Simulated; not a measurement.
# Tm2Ag2Sn2, a composed functional: a self-consistent calculation at fixed positions

Program: an electronic-structure code (development build), plane waves with its own PAW datasets. The cell is a known structure type with other elements put in, at an estimated volume. It was generated, and needn't be a real material.

## Input

Lengths are in Å, energies in eV and positions fractional. Keys for the starting density, mixing and convergence are left out.

```yaml
crystal:
  lattice:
    - [2.293304, 3.972118, 0.0]
    - [-2.293304, 3.972118, 0.0]
    - [0.0, 0.0, 7.183264]
  atoms:
    - { symbol: Tm, position: [0.0, 0.0, 0.0] }
    - { symbol: Tm, position: [0.0, 0.0, 0.5] }
    - { symbol: Ag, position: [0.3333, 0.3334, 0.6907] }
    - { symbol: Ag, position: [0.6666, 0.6667, 0.1907] }
    - { symbol: Sn, position: [0.3333, 0.3334, 0.2802] }
    - { symbol: Sn, position: [0.6666, 0.6667, 0.7802] }
kpoints:
  mp_grid: { grid: [5, 5, 3], shift: [0.0, 0.0, 0.5] }
magnetization:
  spin_polarized: false
scf:
  occupations: { method: fermi_dirac, width: 0.0584 }
  lower_state_search: standard
hamiltonian:
  pseudopotentials: { kind: paw }
  xc: { exchange: r2scan, correlation: pbesol }
basis:
  ecutwfc: 500
```

## Result

- Free energy: -53189.8043 eV per cell, -8864.9674 eV per atom (its zero depends on the PAW datasets)
- Energy extrapolated to zero smearing: -53189.6452 eV per cell
- Valence electrons: 112
- k-points at the start of the run: 24
- Spin: not polarised

Electrons near each atom are the smooth valence density's integral over a sphere (radii in Å: Tm 1.40, Ag 1.40, Sn 1.40). The spheres may overlap, only waves up to 11 Å⁻¹ are summed, and the values aren't ionic charges.

| Atom | Electrons |
|---|---|
| Tm 1 | 20.89 |
| Tm 2 | 20.89 |
| Ag 3 | 18.29 |
| Ag 4 | 18.29 |
| Sn 5 | 12.52 |
| Sn 6 | 12.52 |

Long-wave Fourier components of the smooth valence density, as its integral over the cell times exp(-iG·r), in electrons:

| h k l | d, Å | Re | Im |
|---|---|---|---|
| 1 0 0 | 3.972 | 11.1 | -0.01 |
| 0 1 0 | 3.972 | 11.1 | 0.01 |
| 1 1 0 | 3.972 | 11.1 | 0.00 |
| 0 0 2 | 3.592 | -3.78 | -12.2 |
| 1 0 1 | 3.476 | 6.76 | 11.8 |
| 1 0 -1 | 3.476 | -6.76 | 11.8 |
| 0 1 1 | 3.476 | 6.76 | 11.8 |
| 0 1 -1 | 3.476 | -6.76 | 11.8 |
| 1 1 1 | 3.476 | -6.76 | -11.8 |
| 1 1 -1 | 3.476 | 6.76 | -11.8 |
| 0 1 2 | 2.664 | 44.5 | 5.05 |
| 0 1 -2 | 2.664 | 44.5 | -5.06 |
| 1 0 2 | 2.664 | 44.5 | 5.06 |
| 1 0 -2 | 2.664 | 44.5 | -5.05 |

This state isn't known to be the ground state.
